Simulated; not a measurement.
# Cu6S4K2, r2SCAN: a self-consistent calculation at fixed positions

Program: an electronic-structure code (development build), plane waves with its own PAW datasets. The cell is a slab in vacuum. It was generated, and needn't be a real material.

## Input

Lengths are in Å, energies in eV and positions fractional. Keys for the starting density, mixing and convergence are left out.

```yaml
crystal:
  lattice:
    - [7.638934, 0.0, 0.0]
    - [-1.116532, -3.695011, 0.0]
    - [0.0, 0.0, 23.25840312]
  atoms:
    - { symbol: Cu, position: [0.152502, 0.047914, 0.3735563] }
    - { symbol: Cu, position: [0.274628, 0.129839, 0.63362741] }
    - { symbol: S, position: [0.742571, 0.35958, 0.60282736] }
    - { symbol: S, position: [0.683121, 0.854885, 0.4097249] }
    - { symbol: Cu, position: [0.408739, 0.720779, 0.36545931] }
    - { symbol: Cu, position: [0.031928, 0.489899, 0.63454069] }
    - { symbol: K, position: [0.462958, 0.246646, 0.48287279] }
    - { symbol: K, position: [0.961139, 0.987441, 0.51507767] }
    - { symbol: Cu, position: [0.557272, 0.747996, 0.61072132] }
    - { symbol: Cu, position: [0.87912, 0.43924, 0.38664285] }
    - { symbol: S, position: [0.155378, 0.54537, 0.42629858] }
    - { symbol: S, position: [0.264626, 0.571795, 0.57701473] }
kpoints:
  mp_grid: { grid: [3, 5, 1], shift: [0.0, 0.5, 0.0] }
magnetization:
  spin_polarized: false
scf:
  occupations: { method: fermi_dirac }
  lower_state_search: "off"
hamiltonian:
  pseudopotentials: { kind: paw }
  xc: r2scan
efield:
  axis: 3
  dipole_correction: true
  amplitude: -0.03
basis:
  ecutwfc: 500
```

## Result

- Free energy: -46498.1319 eV per cell, -3874.8443 eV per atom (its zero depends on the PAW datasets)
- Energy extrapolated to zero smearing: -46498.1102 eV per cell
- Valence electrons: 156
- k-points at the start of the run: 8
- Spin: not polarised

Electrons near each atom are the smooth valence density's integral over a sphere (radii in Å: Cu 1.40, S 1.32, K 1.40). The spheres may overlap, only waves up to 11 Å⁻¹ are summed, and the values aren't ionic charges.

| Atom | Electrons |
|---|---|
| Cu 1 | 18.50 |
| Cu 2 | 18.47 |
| S 3 | 5.37 |
| S 4 | 5.37 |
| Cu 5 | 18.42 |
| Cu 6 | 18.60 |
| K 7 | 7.87 |
| K 8 | 7.88 |
| Cu 9 | 18.52 |
| Cu 10 | 18.48 |
| S 11 | 5.50 |
| S 12 | 5.55 |

Long-wave Fourier components of the smooth valence density, as the integral over the cell of the density times exp(-iG·r), in electrons:

| h k l | d, Å | Re | Im |
|---|---|---|---|
| 0 0 1 | 23.258 | -118 | 0.74 |
| 0 0 2 | 11.629 | 26.6 | -0.04 |
| 0 0 3 | 7.753 | 62.1 | -2.01 |
| 1 0 0 | 7.312 | 6.30 | -26.3 |
| 1 0 1 | 6.976 | -2.50 | 13.5 |
| 1 0 -1 | 6.976 | -5.79 | 20.0 |
| 1 0 2 | 6.190 | -2.96 | 12.5 |
| 1 0 -2 | 6.190 | 1.42 | -3.25 |
| 0 0 4 | 5.815 | -98.8 | 3.71 |
| 1 0 3 | 5.319 | 6.26 | -33.9 |
| 1 0 -3 | 5.319 | 3.63 | -9.52 |
| 0 0 5 | 4.652 | 69.6 | -3.34 |
| 1 0 4 | 4.551 | -5.09 | 33.3 |
| 1 0 -4 | 4.551 | -5.77 | 10.2 |

This state isn't known to be the ground state.
